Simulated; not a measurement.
# ErNa3Zn2Si2O8, PBE: a self-consistent calculation at fixed positions

Program: an electronic-structure code (development build), plane waves with its own PAW datasets. The cell is a crystal's, with a point defect. It was generated, and needn't be a real material.

## Input

Lengths are in Å, energies in eV and positions fractional. Keys for the starting density, mixing and convergence are left out.

```yaml
crystal:
  lattice:
    - [7.071675, -0.008464, 0.006478]
    - [-0.006559, 5.466358, -0.009088]
    - [-0.004382, -0.008743, 5.291962]
  atoms:
    - { symbol: Er, position: [0.713987, 0.673678, 0.958261] }
    - { symbol: Na, position: [0.240072, 0.309963, 0.517484] }
    - { symbol: Na, position: [0.512731, 0.199259, 0.986431] }
    - { symbol: Na, position: [0.005734, 0.870294, 0.501029] }
    - { symbol: Zn, position: [0.984567, 0.184192, 0.009371] }
    - { symbol: Zn, position: [0.502975, 0.828158, 0.4879] }
    - { symbol: Si, position: [0.242354, 0.701896, 0.976251] }
    - { symbol: Si, position: [0.748667, 0.292741, 0.484606] }
    - { symbol: O, position: [0.738196, 0.59445, 0.447] }
    - { symbol: O, position: [0.217252, 0.396615, 0.924999] }
    - { symbol: O, position: [0.54458, 0.148764, 0.427439] }
    - { symbol: O, position: [0.060212, 0.839237, 0.972178] }
    - { symbol: O, position: [0.952215, 0.2144, 0.364393] }
    - { symbol: O, position: [0.442147, 0.777543, 0.863784] }
    - { symbol: O, position: [0.284341, 0.706237, 0.310852] }
    - { symbol: O, position: [0.779437, 0.299614, 0.785006] }
kpoints:
  mp_grid: { grid: [3, 4, 4], shift: [0.5, 0.5, 0.5] }
magnetization:
  spin_polarized: false
scf:
  occupations: { method: fermi_dirac }
  lower_state_search: "off"
hamiltonian:
  pseudopotentials: { kind: paw }
  xc: pbe
basis:
  ecutwfc: 420
```

## Result

- Free energy: -29005.5076 eV per cell, -1812.8442 eV per atom (its zero depends on the PAW datasets)
- Energy extrapolated to zero smearing: -29005.2290 eV per cell
- Valence electrons: 129
- k-points at the start of the run: 24
- Spin: not polarised

Electrons near each atom are the smooth valence density's integral over a sphere (radii in Å: Er 1.40, Na 1.40, Zn 1.40, Si 1.40, O 0.95). The spheres may overlap, only waves up to 11 Å⁻¹ are summed, and the values aren't ionic charges.

| Atom | Electrons |
|---|---|
| Er 1 | 20.26 |
| Na 2 | 8.45 |
| Na 3 | 8.48 |
| Na 4 | 8.55 |
| Zn 5 | 11.85 |
| Zn 6 | 12.05 |
| Si 7 | 7.31 |
| Si 8 | 7.11 |
| O 9 | 5.78 |
| O 10 | 5.78 |
| O 11 | 5.84 |
| O 12 | 5.93 |
| O 13 | 5.87 |
| O 14 | 5.92 |
| O 15 | 5.73 |
| O 16 | 5.89 |

Long-wave Fourier components of the smooth valence density, as its integral over the cell times exp(-iG·r), in electrons:

| h k l | d, Å | Re | Im |
|---|---|---|---|
| 1 0 0 | 7.072 | -3.36 | 12.1 |
| 0 1 0 | 5.466 | 0.05 | 7.33 |
| 0 0 1 | 5.292 | 9.47 | 4.55 |
| 1 -1 0 | 4.330 | 9.87 | 8.22 |
| 1 1 0 | 4.320 | -3.79 | -18.3 |
| 1 0 1 | 4.237 | -0.31 | 6.45 |
| 1 0 -1 | 4.237 | 10.5 | 12.8 |
| 0 1 -1 | 3.808 | -6.66 | 5.65 |
| 0 1 1 | 3.796 | -8.95 | -3.19 |
| 2 0 0 | 3.536 | 4.77 | -7.10 |
| 1 -1 1 | 3.356 | 12.2 | 1.33 |
| 1 1 -1 | 3.351 | -2.73 | 0.04 |
| 1 -1 -1 | 3.347 | 8.57 | -6.74 |
| 1 1 1 | 3.342 | 1.82 | -9.56 |

This state isn't known to be the ground state.
